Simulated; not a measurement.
# Co2LaB2, LDA: a self-consistent calculation at fixed positions

Program: an electronic-structure code (development build), plane waves with its own PAW datasets. The cell is a known structure type with other elements put in, at an estimated volume. It was generated, and needn't be a real material.

## Input

Lengths are in Å, energies in eV and positions fractional. Keys for the starting density, mixing and convergence are left out.

```yaml
crystal:
  lattice:
    - [0.0, 3.56829821, 0.0]
    - [3.56829821, 0.0, 0.0]
    - [1.78414861, 1.78414861, -4.82215994]
  atoms:
    - { symbol: Co, position: [0.75, 0.25, 0.5], spin: 3, spin_axis: [-0.56381, 0.14313, -0.81341] }
    - { symbol: Co, position: [0.25, 0.75, 0.5], spin: 3, spin_axis: [-0.36989, 0.03298, -0.92849] }
    - { symbol: La, position: [0.0, 0.0, 0.0] }
    - { symbol: B, position: [0.375, 0.375, 0.25] }
    - { symbol: B, position: [0.625, 0.625, 0.75] }
kpoints:
  mp_grid: { grid: [5, 5, 4], shift: [0.5, 0.5, 0.5] }
magnetization:
  noncollinear: true
  spin_orbit: false
scf:
  occupations: { method: fermi_dirac }
hamiltonian:
  pseudopotentials: { kind: paw }
  xc: lda
basis:
  ecutwfc: 420
```

## Result

- Free energy: -16502.6909 eV per cell, -3300.5382 eV per atom (its zero depends on the PAW datasets)
- Energy extrapolated to zero smearing: -16502.6358 eV per cell
- Valence electrons: 51
- k-points at the start of the run: 30
- Spin: spinor wavefunctions, with every site's spin moment under 0.01 μB

Electrons near each atom are the smooth valence density's integral over a sphere (radii in Å: Co 1.39, La 1.40, B 1.15). The spheres may overlap, only waves up to 11 Å⁻¹ are summed, and the values aren't ionic charges.

| Atom | Electrons |
|---|---|
| Co 1 | 17.20 |
| Co 2 | 17.20 |
| La 3 | 8.42 |
| B 4 | 2.80 |
| B 5 | 2.80 |

Long-wave Fourier components of the smooth valence density, as its integral over the cell times exp(-iG·r), in electrons:

| h k l | d, Å | Re | Im |
|---|---|---|---|
| 0 0 1 | 4.822 | -22.8 | 0.00 |
| 0 1 0 | 3.347 | 2.56 | 0.00 |
| 0 1 1 | 3.347 | 2.56 | 0.00 |
| 1 0 0 | 3.347 | 2.56 | 0.00 |
| 1 0 1 | 3.347 | 2.56 | 0.00 |
| 1 1 1 | 2.523 | -17.9 | 0.00 |
| 1 -1 0 | 2.523 | -18.0 | 0.00 |
| 0 0 2 | 2.411 | 22.7 | 0.00 |
| 0 1 2 | 2.388 | 3.69 | 0.00 |
| 1 0 2 | 2.388 | 3.69 | 0.00 |
| 0 1 -1 | 2.388 | 3.69 | 0.00 |
| 1 0 -1 | 2.388 | 3.69 | 0.00 |
| 1 1 2 | 2.236 | 22.9 | 0.00 |
| 1 1 0 | 2.236 | 22.9 | 0.00 |

This state isn't known to be the ground state.
